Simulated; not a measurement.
# CRh2B2Ce, PBE: a self-consistent calculation at fixed positions

Program: an electronic-structure code (development build), plane waves with its own PAW datasets. The cell is strained, with displaced atoms. It was generated, and needn't be a real material.

## Input

Lengths are in Å, energies in eV and positions fractional. Keys for the starting density, mixing and convergence are left out.

```yaml
crystal:
  lattice:
    - [-0.018013, 3.735809, 0.014874]
    - [3.746588, -0.018013, -0.008715]
    - [1.875826, 1.839206, -4.896827]
  atoms:
    - { symbol: C, position: [0.99872, 0.057913, 0.983182] }
    - { symbol: Rh, position: [0.721319, 0.267194, 0.509878] }
    - { symbol: Rh, position: [0.248152, 0.731589, 0.513844] }
    - { symbol: B, position: [0.10131, 0.157374, 0.689763] }
    - { symbol: B, position: [0.803822, 0.824843, 0.313131] }
    - { symbol: Ce, position: [0.519985, 0.504142, 0.976123] }
kpoints:
  mp_grid: { grid: [5, 5, 4], shift: [0.5, 0.5, 0.0] }
magnetization:
  spin_polarized: false
scf:
  occupations: { method: fermi_dirac }
  lower_state_search: "off"
hamiltonian:
  pseudopotentials: { kind: paw }
  xc: pbe
basis:
  ecutwfc: 420
```

## Result

- Free energy: -19946.1600 eV per cell, -3324.3600 eV per atom (its zero depends on the PAW datasets)
- Energy extrapolated to zero smearing: -19946.1132 eV per cell
- Valence electrons: 56
- k-points at the start of the run: 51
- Spin: not polarised

Electrons near each atom are the smooth valence density's integral over a sphere (radii in Å: C 1.06, Rh 1.40, B 1.15, Ce 1.40). The spheres may overlap, only waves up to 11 Å⁻¹ are summed, and the values aren't ionic charges.

| Atom | Electrons |
|---|---|
| C 1 | 4.16 |
| Rh 2 | 17.10 |
| Rh 3 | 17.08 |
| B 4 | 3.97 |
| B 5 | 3.53 |
| Ce 6 | 9.49 |

Long-wave Fourier components of the smooth valence density, as its integral over the cell times exp(-iG·r), in electrons:

| h k l | d, Å | Re | Im |
|---|---|---|---|
| 0 0 1 | 4.900 | -18.6 | 3.70 |
| 0 1 1 | 3.505 | 1.44 | -1.51 |
| 1 0 0 | 3.500 | -3.02 | 1.14 |
| 0 1 0 | 3.494 | -4.17 | -0.80 |
| 1 0 1 | 3.481 | 1.02 | 0.76 |
| 1 -1 0 | 2.658 | -11.0 | -0.75 |
| 1 1 1 | 2.633 | -11.3 | -0.16 |
| 1 0 -1 | 2.469 | -1.53 | 0.25 |
| 0 1 2 | 2.468 | -4.41 | -0.94 |
| 0 1 -1 | 2.457 | -0.96 | -0.34 |
| 0 0 2 | 2.450 | 20.6 | -1.31 |
| 1 0 2 | 2.449 | -4.78 | -0.49 |
| 1 -1 -1 | 2.345 | 19.9 | 2.34 |
| 1 -1 1 | 2.328 | 19.4 | 1.05 |

This state isn't known to be the ground state.
